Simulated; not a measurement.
# Eu2Cl4, LDA: a self-consistent calculation at fixed positions

Program: an electronic-structure code (development build), plane waves with its own PAW datasets. The cell is a known structure type with other elements put in, at an estimated volume. It was generated, and needn't be a real material.

## Input

Lengths are in Å, energies in eV and positions fractional. Keys for the starting density, mixing and convergence are left out.

```yaml
crystal:
  lattice:
    - [3.41333602, 3.41333602, 0.0]
    - [-3.41333602, 3.41333602, 0.0]
    - [0.0, 0.0, 6.82667204]
  atoms:
    - { symbol: Eu, position: [0.0, 0.0, 0.0], spin: 7.0 }
    - { symbol: Eu, position: [0.5, 0.5, 0.5], spin: 7.0 }
    - { symbol: Cl, position: [0.5, 0.0, 0.25] }
    - { symbol: Cl, position: [0.0, 0.5, 0.75] }
    - { symbol: Cl, position: [0.5, 0.0, 0.75] }
    - { symbol: Cl, position: [0.0, 0.5, 0.25] }
kpoints:
  mp_grid: { grid: [4, 4, 3], shift: [0.0, 0.0, 0.5] }
magnetization:
  spin_polarized: true
scf:
  occupations: { method: gaussian, width: 0.0246 }
hamiltonian:
  pseudopotentials: { kind: paw }
  xc: lda
basis:
  ecutwfc: 420
```

## Result

- Free energy: -21321.9972 eV per cell, -3553.6662 eV per atom (its zero depends on the PAW datasets)
- Energy extrapolated to zero smearing: -21321.9972 eV per cell
- Valence electrons: 62
- k-points at the start of the run: 12
- Spin: collinear
- Total spin moment of the cell: about 14.0 μB

Electrons near each atom are the smooth valence density's integral over a sphere (radii in Å: Eu 1.40, Cl 1.28). The spheres may overlap, only waves up to 11 Å⁻¹ are summed, and the values aren't ionic charges. The spin moments are the program's own, from other spheres that don't overlap.

| Atom | Electrons | Spin moment, μB |
|---|---|---|
| Eu 1 | 14.81 | 6.85 |
| Eu 2 | 14.81 | 6.85 |
| Cl 3 | 6.24 | -0.01 |
| Cl 4 | 6.24 | -0.01 |
| Cl 5 | 6.24 | -0.01 |
| Cl 6 | 6.24 | -0.01 |

Long-wave Fourier components of the smooth valence density, as the integral over the cell of the density times exp(-iG·r), in electrons:

| h k l | d, Å | Re | Im |
|---|---|---|---|
| 0 1 1 | 3.941 | 23.8 | 0.00 |
| 0 1 -1 | 3.941 | 23.8 | 0.00 |
| 1 0 1 | 3.941 | 23.8 | 0.00 |
| 1 0 -1 | 3.941 | 23.8 | 0.00 |
| 0 0 2 | 3.413 | 5.04 | 0.00 |
| 1 1 0 | 3.413 | 5.03 | 0.00 |
| 1 -1 0 | 3.413 | 5.03 | 0.00 |
| 0 2 0 | 2.414 | 25.3 | 0.00 |
| 1 1 2 | 2.414 | 25.3 | 0.00 |
| 1 1 -2 | 2.414 | 25.3 | 0.00 |
| 1 -1 2 | 2.414 | 25.3 | 0.00 |
| 1 -1 -2 | 2.414 | 25.3 | 0.00 |
| 2 0 0 | 2.414 | 25.3 | 0.00 |
| 0 1 3 | 2.058 | 12.7 | 0.00 |

This state isn't known to be the ground state.
